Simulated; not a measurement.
# V2P2, PBE +U: a self-consistent calculation at fixed positions

Program: an electronic-structure code (development build), plane waves with its own PAW datasets. The cell is a known structure type with other elements put in, at an estimated volume. It was generated, and needn't be a real material.

## Input

Lengths are in Å, energies in eV and positions fractional. Keys for the starting density, mixing and convergence are left out.

```yaml
crystal:
  lattice:
    - [2.56524014, 2.56524014, 0.0]
    - [-2.56524014, 2.56524014, 0.0]
    - [0.0, 0.0, 5.13048027]
  atoms:
    - { symbol: V, position: [0.0, 0.0, 0.0], spin: 2.0 }
    - { symbol: V, position: [0.5, 0.5, 0.5], spin: 2.0 }
    - { symbol: P, position: [0.0, 0.0, 0.5] }
    - { symbol: P, position: [0.5, 0.5, 0.0] }
kpoints:
  mp_grid: { grid: [5, 5, 4], shift: [0.5, 0.5, 0.0] }
magnetization:
  spin_polarized: true
scf:
  occupations: { method: fermi_dirac, width: 0.0274 }
hamiltonian:
  pseudopotentials: { kind: paw }
  xc: pbe
  hubbard:
    projectors: all-electron-ortho-atomic
    sites: [{ species: V, l: d, u_eff: 2.58 }]
basis:
  ecutwfc: 420
```

## Result

- Free energy: -7333.3827 eV per cell, -1833.3457 eV per atom (its zero depends on the PAW datasets)
- Energy extrapolated to zero smearing: -7333.3818 eV per cell
- Valence electrons: 36
- k-points at the start of the run: 51 (the crystal's symmetry wasn't imposed)
- Spin: collinear
- Total spin moment of the cell: about 4.1 μB

Electrons near each atom are the smooth valence density's integral over a sphere (radii in Å: V 1.40, P 1.39). The spheres may overlap, only waves up to 11 Å⁻¹ are summed, and the values aren't ionic charges. The spin moments are the program's own, from other spheres that don't overlap.

| Atom | Electrons | Spin moment, μB |
|---|---|---|
| V 1 | 12.00 | 2.00 |
| V 2 | 12.00 | 2.00 |
| P 3 | 4.67 | -0.21 |
| P 4 | 4.67 | -0.21 |

Long-wave Fourier components of the smooth valence density, as the integral over the cell of the density times exp(-iG·r), in electrons:

| h k l | d, Å | Re | Im |
|---|---|---|---|
| 0 1 1 | 2.962 | 12.9 | 0.00 |
| 0 1 -1 | 2.962 | 12.9 | 0.00 |
| 1 0 1 | 2.962 | 12.9 | 0.00 |
| 1 0 -1 | 2.962 | 12.9 | 0.00 |
| 1 1 0 | 2.565 | 16.8 | 0.00 |
| 1 -1 0 | 2.565 | 17.1 | 0.00 |
| 0 0 2 | 2.565 | 17.1 | 0.00 |
| 0 2 0 | 1.814 | 10.3 | 0.00 |
| 2 0 0 | 1.814 | 10.3 | 0.00 |
| 1 1 2 | 1.814 | 10.3 | 0.00 |
| 1 1 -2 | 1.814 | 10.3 | 0.00 |
| 1 -1 2 | 1.814 | 10.4 | 0.00 |
| 1 -1 -2 | 1.814 | 10.4 | 0.00 |
| 1 2 1 | 1.547 | 8.16 | 0.00 |

This state isn't known to be the ground state.
